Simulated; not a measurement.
# Ge2Zr2Se2, a composed functional: a self-consistent calculation at fixed positions

Program: an electronic-structure code (development build), plane waves with its own PAW datasets. The cell matches entry 1538436 of the Crystallography Open Database, at 1.032 times its volume per atom.

## Input

Lengths are in Å, energies in eV and positions fractional. Keys for the starting density, mixing and convergence are left out.

```yaml
crystal:
  lattice:
    - [3.729172, 0.0, 0.0]
    - [0.0, 3.729172, 0.0]
    - [0.0, 0.0, 8.327473]
  atoms:
    - { symbol: Ge, position: [0.0, 0.0, 0.0] }
    - { symbol: Ge, position: [0.5, 0.5, 0.0] }
    - { symbol: Zr, position: [0.0, 0.5, 0.268] }
    - { symbol: Zr, position: [0.5, 0.0, 0.732] }
    - { symbol: Se, position: [0.0, 0.5, 0.618] }
    - { symbol: Se, position: [0.5, 0.0, 0.382] }
kpoints:
  mp_grid: { grid: [5, 5, 2], shift: [0.0, 0.0, 0.0] }
magnetization:
  spin_polarized: false
scf:
  occupations: { method: fermi_dirac, width: 0.0712 }
  lower_state_search: "off"
hamiltonian:
  pseudopotentials: { kind: paw }
  xc: { exchange: { rpw86: 0.69, pbe: 0.31 }, correlation: pbesol }
basis:
  ecutwfc: 420
```

## Result

- Free energy: -28084.7854 eV per cell, -4680.7976 eV per atom (its zero depends on the PAW datasets)
- Energy extrapolated to zero smearing: -28084.7673 eV per cell
- Valence electrons: 84
- k-points at the start of the run: 12
- Spin: not polarised

Electrons near each atom are the smooth valence density's integral over a sphere (radii in Å: Ge 1.40, Zr 1.40, Se 1.40). The spheres may overlap, only waves up to 11 Å⁻¹ are summed, and the values aren't ionic charges.

| Atom | Electrons |
|---|---|
| Ge 1 | 13.23 |
| Ge 2 | 13.23 |
| Zr 3 | 9.99 |
| Zr 4 | 9.99 |
| Se 5 | 15.26 |
| Se 6 | 15.26 |

Long-wave Fourier components of the smooth valence density, as its integral over the cell times exp(-iG·r), in electrons:

| h k l | d, Å | Re | Im |
|---|---|---|---|
| 0 0 1 | 8.328 | 1.74 | 0.00 |
| 0 0 2 | 4.164 | 9.29 | 0.00 |
| 0 1 1 | 3.404 | 0.00 | -2.48 |
| 0 1 -1 | 3.404 | 0.00 | 2.48 |
| 1 0 1 | 3.404 | 0.00 | 2.48 |
| 1 0 -1 | 3.404 | 0.00 | -2.48 |
| 0 1 2 | 2.778 | 0.00 | 18.3 |
| 0 1 -2 | 2.778 | 0.00 | -18.3 |
| 1 0 2 | 2.778 | 0.00 | -18.3 |
| 1 0 -2 | 2.778 | 0.00 | 18.3 |
| 0 0 3 | 2.776 | 34.4 | 0.00 |
| 1 1 0 | 2.637 | -12.0 | 0.00 |
| 1 -1 0 | 2.637 | -12.0 | 0.00 |
| 1 1 1 | 2.514 | 32.6 | 0.00 |

This state isn't known to be the ground state.
